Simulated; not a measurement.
# Tb2Ru2As2O2, a composed functional: a self-consistent calculation at fixed positions

Program: an electronic-structure code (development build), plane waves with its own PAW datasets. The cell is disordered. It was generated, and needn't be a real material.

## Input

Lengths are in Å, energies in eV and positions fractional. Keys for the starting density, mixing and convergence are left out.

```yaml
crystal:
  lattice:
    - [5.61681, 0.689084, 0.859382]
    - [0.382815, 4.656363, 0.841893]
    - [-0.606376, -0.21095, 5.101129]
  atoms:
    - { symbol: Tb, position: [0.573768, 0.159704, 0.162888] }
    - { symbol: Tb, position: [0.350763, 0.505621, 0.626314] }
    - { symbol: Ru, position: [0.993476, 0.925465, 0.86208] }
    - { symbol: Ru, position: [0.874111, 0.625837, 0.404143] }
    - { symbol: As, position: [0.591787, 0.927236, 0.691824] }
    - { symbol: As, position: [0.084642, 0.331457, 0.068242] }
    - { symbol: O, position: [0.25219, 0.716844, 0.168814] }
    - { symbol: O, position: [0.772693, 0.232601, 0.568521] }
kpoints:
  mp_grid: { grid: [3, 4, 4], shift: [0.0, 0.5, 0.0] }
magnetization:
  spin_polarized: false
scf:
  occupations: { method: cold, width: 0.0673 }
  lower_state_search: "off"
hamiltonian:
  pseudopotentials: { kind: paw }
  xc: { exchange: { slater: 0.15, pbe: 0.85 }, correlation: pbe }
basis:
  ecutwfc: 420
```

## Result

- Free energy: -42302.0207 eV per cell, -5287.7526 eV per atom (its zero depends on the PAW datasets)
- Energy extrapolated to zero smearing: -42302.0147 eV per cell
- Valence electrons: 112
- k-points at the start of the run: 24
- Spin: not polarised

Electrons near each atom are the smooth valence density's integral over a sphere (radii in Å: Tb 1.40, Ru 1.40, As 1.40, O 0.95). The spheres may overlap, only waves up to 11 Å⁻¹ are summed, and the values aren't ionic charges.

| Atom | Electrons |
|---|---|
| Tb 1 | 17.06 |
| Tb 2 | 17.09 |
| Ru 3 | 15.16 |
| Ru 4 | 15.09 |
| As 5 | 14.55 |
| As 6 | 14.23 |
| O 7 | 5.49 |
| O 8 | 5.62 |

Long-wave Fourier components of the smooth valence density, as its integral over the cell times exp(-iG·r), in electrons:

| h k l | d, Å | Re | Im |
|---|---|---|---|
| 1 0 0 | 5.579 | 0.46 | 4.92 |
| 0 0 1 | 5.100 | -0.33 | 4.53 |
| 0 1 0 | 4.592 | 0.08 | -2.62 |
| 1 1 0 | 4.009 | -6.27 | 27.0 |
| 1 0 1 | 3.764 | 14.5 | -13.8 |
| 1 0 -1 | 3.764 | 9.06 | -6.02 |
| 0 1 1 | 3.643 | 4.71 | -4.23 |
| 1 1 1 | 3.330 | -1.08 | 9.58 |
| 0 1 -1 | 3.221 | 25.8 | -21.0 |
| 1 -1 0 | 3.212 | -8.16 | 11.1 |
| 1 1 -1 | 2.999 | 4.14 | -12.1 |
| 1 -1 -1 | 2.830 | 16.6 | -15.0 |
| 2 0 0 | 2.789 | 12.4 | -4.24 |
| 2 1 0 | 2.660 | -0.29 | -27.6 |

This state isn't known to be the ground state.
